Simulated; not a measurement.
# BSb, a composed functional: a self-consistent calculation at fixed positions

Program: an electronic-structure code (development build), plane waves with its own PAW datasets. The cell is a known structure type with other elements put in, at an estimated volume, with no exact symmetry. It was generated, and needn't be a real material.

## Input

Lengths are in Å, energies in eV and positions fractional. Keys for the starting density, mixing and convergence are left out.

```yaml
crystal:
  lattice:
    - [-0.09498754, 2.55608335, 2.61970563]
    - [2.5727339, 0.03776284, 2.48695626]
    - [2.69271249, 2.54331258, -0.08221576]
  atoms:
    - { symbol: B, position: [0.076547, 0.081889, 0.968794] }
    - { symbol: Sb, position: [0.186701, 0.351891, 0.198029] }
kpoints:
  mp_grid: { grid: [6, 6, 6], shift: [0.0, 0.0, 0.0] }
magnetization:
  spin_polarized: false
scf:
  occupations: { method: tetrahedron }
  lower_state_search: "off"
hamiltonian:
  pseudopotentials: { kind: paw }
  xc: { exchange: r2scan, correlation: pbesol }
basis:
  ecutwfc: 500
```

## Result

- Free energy: -6662.9767 eV per cell, -3331.4883 eV per atom (its zero depends on the PAW datasets)
- Valence electrons: 18
- k-points at the start of the run: 112
- Spin: not polarised

Electrons near each atom are the smooth valence density's integral over a sphere (radii in Å: B 1.15, Sb 1.40). The spheres may overlap, only waves up to 11 Å⁻¹ are summed, and the values aren't ionic charges.

| Atom | Electrons |
|---|---|
| B 1 | 3.20 |
| Sb 2 | 13.58 |

Long-wave Fourier components of the smooth valence density, as the integral over the cell of the density times exp(-iG·r), in electrons:

| h k l | d, Å | Re | Im |
|---|---|---|---|
| 1 0 0 | 3.090 | 4.86 | -9.06 |
| 0 0 1 | 3.068 | 4.43 | -8.27 |
| 1 1 1 | 2.950 | 0.36 | 7.64 |
| 0 1 0 | 2.892 | -3.89 | -7.62 |
| 0 1 1 | 2.673 | -6.49 | 2.09 |
| 1 1 0 | 2.588 | -6.97 | 0.94 |
| 1 0 1 | 2.530 | -4.72 | -5.37 |
| 1 0 -1 | 1.940 | 6.04 | 0.13 |
| 1 1 2 | 1.848 | 5.00 | 1.90 |
| 1 -1 0 | 1.828 | 2.99 | 4.55 |
| 2 1 1 | 1.828 | 4.70 | 2.16 |
| 0 1 -1 | 1.791 | 3.10 | -4.35 |
| 1 2 1 | 1.788 | 4.26 | -2.79 |
| 0 1 2 | 1.638 | 0.01 | 4.41 |

This state isn't known to be the ground state.
